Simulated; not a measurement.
# C4N2H4, a composed functional: a self-consistent calculation at fixed positions

Program: an electronic-structure code (development build), plane waves with its own PAW datasets. The system is an isolated atom, molecule or cluster in a periodic box.

## Input

Lengths are in Å, energies in eV and positions fractional. Keys for the starting density, mixing and convergence are left out.

```yaml
crystal:
  lattice:
    - [13.998903, 0.0, 0.0]
    - [0.0, 13.855039, 0.0]
    - [0.0, 0.0, 14.183832]
  atoms:
    - { symbol: C, position: [0.52419869, 0.489905806, 0.425641706] }
    - { symbol: C, position: [0.429008182, 0.452024153, 0.457424584] }
    - { symbol: "N", position: [0.383922465, 0.492071161, 0.536337392] }
    - { symbol: C, position: [0.416884514, 0.575551916, 0.571216406] }
    - { symbol: "N", position: [0.497732189, 0.610566504, 0.543700873] }
    - { symbol: C, position: [0.54916437, 0.563098673, 0.467871045] }
    - { symbol: H, position: [0.550088602, 0.444863452, 0.3755787] }
    - { symbol: H, position: [0.396795448, 0.38449152, 0.434076827] }
    - { symbol: H, position: [0.380540186, 0.61550848, 0.6244213] }
    - { symbol: H, position: [0.619459814, 0.601819, 0.433161557] }
kpoints:
  mp_grid: { grid: [1, 1, 1], shift: [0.0, 0.0, 0.0] }
magnetization:
  spin_polarized: false
scf:
  occupations: { method: cold, width: 0.018 }
  lower_state_search: "off"
hamiltonian:
  pseudopotentials: { kind: paw }
  xc: { exchange: r2scan, correlation: pbe }
basis:
  ecutwfc: 500
```

## Result

- Free energy: -1837.9260 eV per cell, -183.7926 eV per atom (its zero depends on the PAW datasets)
- Energy extrapolated to zero smearing: -1837.9260 eV per cell
- Valence electrons: 30
- k-points at the start of the run: 1
- Spin: not polarised

Electrons near each atom are the smooth valence density's integral over a sphere (radii in Å: C 1.06, N 1.02, H 0.66). The spheres may overlap, only waves up to 11 Å⁻¹ are summed, and the values aren't ionic charges.

| Atom | Electrons |
|---|---|
| C 1 | 4.99 |
| C 2 | 4.49 |
| N 3 | 5.40 |
| C 4 | 5.13 |
| N 5 | 5.42 |
| C 6 | 4.79 |
| H 7 | 0.98 |
| H 8 | 0.88 |
| H 9 | 0.91 |
| H 10 | 0.74 |

Long-wave Fourier components of the smooth valence density, as its integral over the cell times exp(-iG·r), in electrons:

| h k l | d, Å | Re | Im |
|---|---|---|---|
| 0 0 1 | 14.184 | -27.3 | -0.06 |
| 1 0 0 | 13.999 | -26.1 | -5.51 |
| 0 1 0 | 13.855 | -26.5 | 5.11 |
| 1 0 1 | 9.963 | 26.1 | 5.46 |
| 1 0 -1 | 9.963 | 21.5 | 4.66 |
| 0 1 1 | 9.911 | 21.8 | -4.23 |
| 0 1 -1 | 9.911 | 26.4 | -5.09 |
| 1 1 0 | 9.848 | 22.5 | 0.32 |
| 1 -1 0 | 9.848 | 23.4 | 9.78 |
| 1 1 1 | 8.089 | -20.4 | -0.07 |
| 1 1 -1 | 8.089 | -20.4 | -0.57 |
| 1 -1 1 | 8.089 | -25.6 | -10.7 |
| 1 -1 -1 | 8.089 | -17.4 | -7.33 |
| 0 0 2 | 7.092 | 20.3 | -0.02 |

This state isn't known to be the ground state.
